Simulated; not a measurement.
# Ba2TbTeO6, PBE: a self-consistent calculation at fixed positions

Program: an electronic-structure code (development build), plane waves with its own PAW datasets. The cell is a known structure type with other elements put in, then strained and with its atoms displaced. It was generated, and needn't be a real material.

## Input

Lengths are in Å, energies in eV and positions fractional. Keys for the starting density, mixing and convergence are left out.

```yaml
crystal:
  lattice:
    - [0.053501, 4.169096, 4.089167]
    - [4.312789, 0.037995, 4.104673]
    - [4.207778, 4.07959, 0.143007]
  atoms:
    - { symbol: Ba, position: [0.232342, 0.272965, 0.253191] }
    - { symbol: Ba, position: [0.762541, 0.764081, 0.733264] }
    - { symbol: Tb, position: [0.004005, 0.025347, 0.978043] }
    - { symbol: Te, position: [0.477517, 0.511864, 0.517215] }
    - { symbol: O, position: [0.741847, 0.251327, 0.305457] }
    - { symbol: O, position: [0.272285, 0.726869, 0.273228] }
    - { symbol: O, position: [0.299556, 0.710039, 0.716799] }
    - { symbol: O, position: [0.734837, 0.265902, 0.714952] }
    - { symbol: O, position: [0.256125, 0.290456, 0.721005] }
    - { symbol: O, position: [0.73797, 0.754746, 0.262238] }
kpoints:
  mp_grid: { grid: [4, 4, 4], shift: [0.0, 0.0, 0.0] }
magnetization:
  spin_polarized: false
scf:
  occupations: { method: fermi_dirac }
  lower_state_search: "off"
hamiltonian:
  pseudopotentials: { kind: paw }
  xc: pbe
basis:
  ecutwfc: 420
```

## Result

- Free energy: -32227.5928 eV per cell, -3222.7593 eV per atom (its zero depends on the PAW datasets)
- Energy extrapolated to zero smearing: -32227.1668 eV per cell
- Valence electrons: 91
- k-points at the start of the run: 36
- Spin: not polarised

Electrons near each atom are the smooth valence density's integral over a sphere (radii in Å: Ba 1.40, Tb 1.40, Te 1.40, O 0.95). The spheres may overlap, only waves up to 11 Å⁻¹ are summed, and the values aren't ionic charges.

| Atom | Electrons |
|---|---|
| Ba 1 | 7.42 |
| Ba 2 | 7.42 |
| Tb 3 | 17.35 |
| Te 4 | 16.32 |
| O 5 | 5.73 |
| O 6 | 5.82 |
| O 7 | 5.97 |
| O 8 | 5.83 |
| O 9 | 5.92 |
| O 10 | 5.74 |

Long-wave Fourier components of the smooth valence density, as its integral over the cell times exp(-iG·r), in electrons:

| h k l | d, Å | Re | Im |
|---|---|---|---|
| 1 1 1 | 4.848 | -1.95 | -0.05 |
| 0 1 0 | 4.783 | -1.50 | -1.51 |
| 1 0 0 | 4.764 | 0.40 | -1.68 |
| 0 0 1 | 4.625 | -4.24 | 3.30 |
| 0 1 1 | 4.231 | 26.2 | -2.38 |
| 1 0 1 | 4.104 | 25.4 | -0.13 |
| 1 1 0 | 4.022 | 25.2 | 0.39 |
| 1 2 1 | 2.973 | 18.9 | -2.55 |
| 1 -1 0 | 2.965 | 18.8 | 8.37 |
| 1 1 2 | 2.926 | 19.7 | 0.01 |
| 2 1 1 | 2.919 | 18.2 | -1.73 |
| 1 0 -1 | 2.860 | 18.1 | 0.39 |
| 0 1 -1 | 2.828 | 17.3 | -0.57 |
| 0 2 1 | 2.562 | 5.88 | 0.91 |

This state isn't known to be the ground state.
